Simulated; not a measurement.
# NaRh5, PBE: a self-consistent calculation at fixed positions

Program: an electronic-structure code (development build), plane waves with its own PAW datasets. The cell is a known structure type with other elements put in, at an estimated volume. It was generated, and needn't be a real material.

## Input

Lengths are in Å, energies in eV and positions fractional. Keys for the starting density, mixing and convergence are left out.

```yaml
crystal:
  lattice:
    - [4.97356, 0.0, 0.0]
    - [-2.48678, 4.30723, 0.0]
    - [0.0, 0.0, 4.143992]
  atoms:
    - { symbol: Na, position: [0.0, 0.0, 0.0] }
    - { symbol: Rh, position: [0.5, 0.0, 0.5] }
    - { symbol: Rh, position: [0.5, 0.5, 0.5] }
    - { symbol: Rh, position: [0.0, 0.5, 0.5] }
    - { symbol: Rh, position: [0.3333, 0.6667, 0.0] }
    - { symbol: Rh, position: [0.6666, 0.3333, 0.0] }
kpoints:
  mp_grid: { grid: [4, 4, 4], shift: [0.0, 0.0, 0.0] }
magnetization:
  spin_polarized: false
scf:
  occupations: { method: methfessel_paxton, width: 0.1144 }
  lower_state_search: "off"
hamiltonian:
  pseudopotentials: { kind: paw }
  xc: pbe
basis:
  ecutwfc: 420
```

## Result

- Free energy: -33498.0647 eV per cell, -5583.0108 eV per atom (its zero depends on the PAW datasets)
- Energy extrapolated to zero smearing: -33498.0636 eV per cell
- Valence electrons: 94
- k-points at the start of the run: 21
- Spin: not polarised

Electrons near each atom are the smooth valence density's integral over a sphere (radii in Å: Na 1.40, Rh 1.40). The spheres may overlap, only waves up to 11 Å⁻¹ are summed, and the values aren't ionic charges.

| Atom | Electrons |
|---|---|
| Na 1 | 8.52 |
| Rh 2 | 16.74 |
| Rh 3 | 16.74 |
| Rh 4 | 16.74 |
| Rh 5 | 16.58 |
| Rh 6 | 16.58 |

Long-wave Fourier components of the smooth valence density, as its integral over the cell times exp(-iG·r), in electrons:

| h k l | d, Å | Re | Im |
|---|---|---|---|
| 0 1 0 | 4.307 | -19.1 | 0.00 |
| 1 0 0 | 4.307 | -19.1 | 0.00 |
| 1 -1 0 | 4.307 | -19.1 | 0.00 |
| 0 0 1 | 4.144 | -5.64 | 0.00 |
| 0 1 1 | 2.986 | 6.57 | 0.00 |
| 0 1 -1 | 2.986 | 6.57 | 0.00 |
| 1 0 1 | 2.986 | 6.57 | 0.00 |
| 1 0 -1 | 2.986 | 6.57 | 0.00 |
| 1 -1 1 | 2.986 | 6.57 | 0.00 |
| 1 -1 -1 | 2.986 | 6.57 | 0.00 |
| 1 1 0 | 2.487 | 14.9 | 0.01 |
| 1 -2 0 | 2.487 | 14.9 | 0.01 |
| 2 -1 0 | 2.487 | 14.9 | 0.01 |
| 0 2 0 | 2.154 | 20.4 | 0.00 |

This state isn't known to be the ground state.
